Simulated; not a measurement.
# PrNi2Si2, PBE: a self-consistent calculation at fixed positions

Program: an electronic-structure code (development build), plane waves with its own PAW datasets. The cell is strained, with displaced atoms. It was generated, and needn't be a real material.

## Input

Lengths are in Å, energies in eV and positions fractional. Keys for the starting density, mixing and convergence are left out.

```yaml
crystal:
  lattice:
    - [-0.086656, 4.021776, 0.048456]
    - [3.984415, -0.086656, 0.007199]
    - [1.940316, 1.909917, -4.887722]
  atoms:
    - { symbol: Pr, position: [0.976218, 0.035371, 0.038595] }
    - { symbol: Ni, position: [0.758434, 0.212459, 0.485907] }
    - { symbol: Ni, position: [0.252458, 0.701296, 0.495753] }
    - { symbol: Si, position: [0.373247, 0.336937, 0.294019] }
    - { symbol: Si, position: [0.655299, 0.609574, 0.728897] }
kpoints:
  mp_grid: { grid: [5, 5, 4], shift: [0.5, 0.5, 0.5] }
magnetization:
  spin_polarized: false
scf:
  occupations: { method: fermi_dirac }
  lower_state_search: "off"
hamiltonian:
  pseudopotentials: { kind: paw }
  xc: pbe
basis:
  ecutwfc: 420
```

## Result

- Free energy: -19888.3893 eV per cell, -3977.6779 eV per atom (its zero depends on the PAW datasets)
- Energy extrapolated to zero smearing: -19888.1757 eV per cell
- Valence electrons: 57
- k-points at the start of the run: 50
- Spin: not polarised

Electrons near each atom are the smooth valence density's integral over a sphere (radii in Å: Pr 1.40, Ni 1.38, Si 1.40). The spheres may overlap, only waves up to 11 Å⁻¹ are summed, and the values aren't ionic charges.

| Atom | Electrons |
|---|---|
| Pr 1 | 10.49 |
| Ni 2 | 18.13 |
| Ni 3 | 18.10 |
| Si 4 | 4.00 |
| Si 5 | 3.61 |

Long-wave Fourier components of the smooth valence density, as its integral over the cell times exp(-iG·r), in electrons:

| h k l | d, Å | Re | Im |
|---|---|---|---|
| 0 0 1 | 4.915 | -24.2 | -4.02 |
| 1 0 0 | 3.751 | 5.55 | 1.29 |
| 0 1 0 | 3.696 | 3.78 | -2.32 |
| 1 0 1 | 3.689 | 5.38 | -0.28 |
| 0 1 1 | 3.685 | 4.45 | -3.45 |
| 1 -1 0 | 2.892 | -18.8 | 9.47 |
| 1 1 1 | 2.769 | -18.8 | -9.16 |
| 1 0 -1 | 2.569 | 3.83 | 1.73 |
| 0 1 -1 | 2.535 | 6.81 | 0.65 |
| 0 1 2 | 2.525 | 4.81 | -2.45 |
| 1 0 2 | 2.510 | 3.75 | -1.68 |
| 1 -1 -1 | 2.508 | 26.1 | -6.38 |
| 1 -1 1 | 2.477 | 27.5 | -5.46 |
| 0 0 2 | 2.457 | 26.5 | 1.14 |

This state isn't known to be the ground state.
